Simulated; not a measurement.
# CNPH6, PBEsol: a self-consistent calculation at fixed positions

Program: an electronic-structure code (development build), plane waves with its own PAW datasets. The system is an isolated atom, molecule or cluster in a periodic box.

## Input

Lengths are in Å, energies in eV and positions fractional. Keys for the starting density, mixing and convergence are left out.

```yaml
crystal:
  lattice:
    - [14.106512, 0.0, 0.0]
    - [0.0, 13.048087, 0.0]
    - [0.0, 0.0, 13.451637]
  atoms:
    - { symbol: C, position: [0.588022989, 0.539231118, 0.556151952] }
    - { symbol: "N", position: [0.52756677, 0.451856395, 0.521474952] }
    - { symbol: P, position: [0.452132555, 0.497040342, 0.423164011] }
    - { symbol: H, position: [0.53815877, 0.59997171, 0.579848871] }
    - { symbol: H, position: [0.624105666, 0.569651479, 0.491949648] }
    - { symbol: H, position: [0.629986221, 0.523032652, 0.611972576] }
    - { symbol: H, position: [0.485418403, 0.436741013, 0.580703232] }
    - { symbol: H, position: [0.370013779, 0.503308421, 0.480996911] }
    - { symbol: H, position: [0.430105349, 0.40002829, 0.388027424] }
kpoints:
  mp_grid: { grid: [1, 1, 1], shift: [0.0, 0.0, 0.0] }
magnetization:
  spin_polarized: false
scf:
  occupations: { method: fermi_dirac, width: 0.043 }
  lower_state_search: "off"
hamiltonian:
  pseudopotentials: { kind: paw }
  xc: pbesol
basis:
  ecutwfc: 420
```

## Result

- Free energy: -1459.0785 eV per cell, -162.1198 eV per atom (its zero depends on the PAW datasets)
- Energy extrapolated to zero smearing: -1459.0785 eV per cell
- Valence electrons: 20
- k-points at the start of the run: 1
- Spin: not polarised

Electrons near each atom are the smooth valence density's integral over a sphere (radii in Å: C 1.06, N 1.02, P 1.39, H 0.66). The spheres may overlap, only waves up to 11 Å⁻¹ are summed, and the values aren't ionic charges.

| Atom | Electrons |
|---|---|
| C 1 | 4.77 |
| N 2 | 5.31 |
| P 3 | 5.26 |
| H 4 | 0.87 |
| H 5 | 0.89 |
| H 6 | 1.03 |
| H 7 | 0.98 |
| H 8 | 0.76 |
| H 9 | 0.77 |

Long-wave Fourier components of the smooth valence density, as its integral over the cell times exp(-iG·r), in electrons:

| h k l | d, Å | Re | Im |
|---|---|---|---|
| 1 0 0 | 14.107 | -17.6 | 1.95 |
| 0 0 1 | 13.452 | -17.9 | 0.48 |
| 0 1 0 | 13.048 | -18.4 | -0.43 |
| 1 0 1 | 9.735 | 13.5 | -2.19 |
| 1 0 -1 | 9.735 | 18.0 | -1.57 |
| 1 1 0 | 9.579 | 15.2 | -1.15 |
| 1 -1 0 | 9.579 | 17.2 | -2.45 |
| 0 1 1 | 9.366 | 15.8 | -0.05 |
| 0 1 -1 | 9.366 | 17.2 | 0.87 |
| 1 1 1 | 7.803 | -11.0 | 1.29 |
| 1 1 -1 | 7.803 | -16.3 | 0.91 |
| 1 -1 1 | 7.803 | -13.8 | 2.74 |
| 1 -1 -1 | 7.803 | -16.9 | 1.94 |
| 2 0 0 | 7.053 | 11.7 | -3.06 |

This state isn't known to be the ground state.
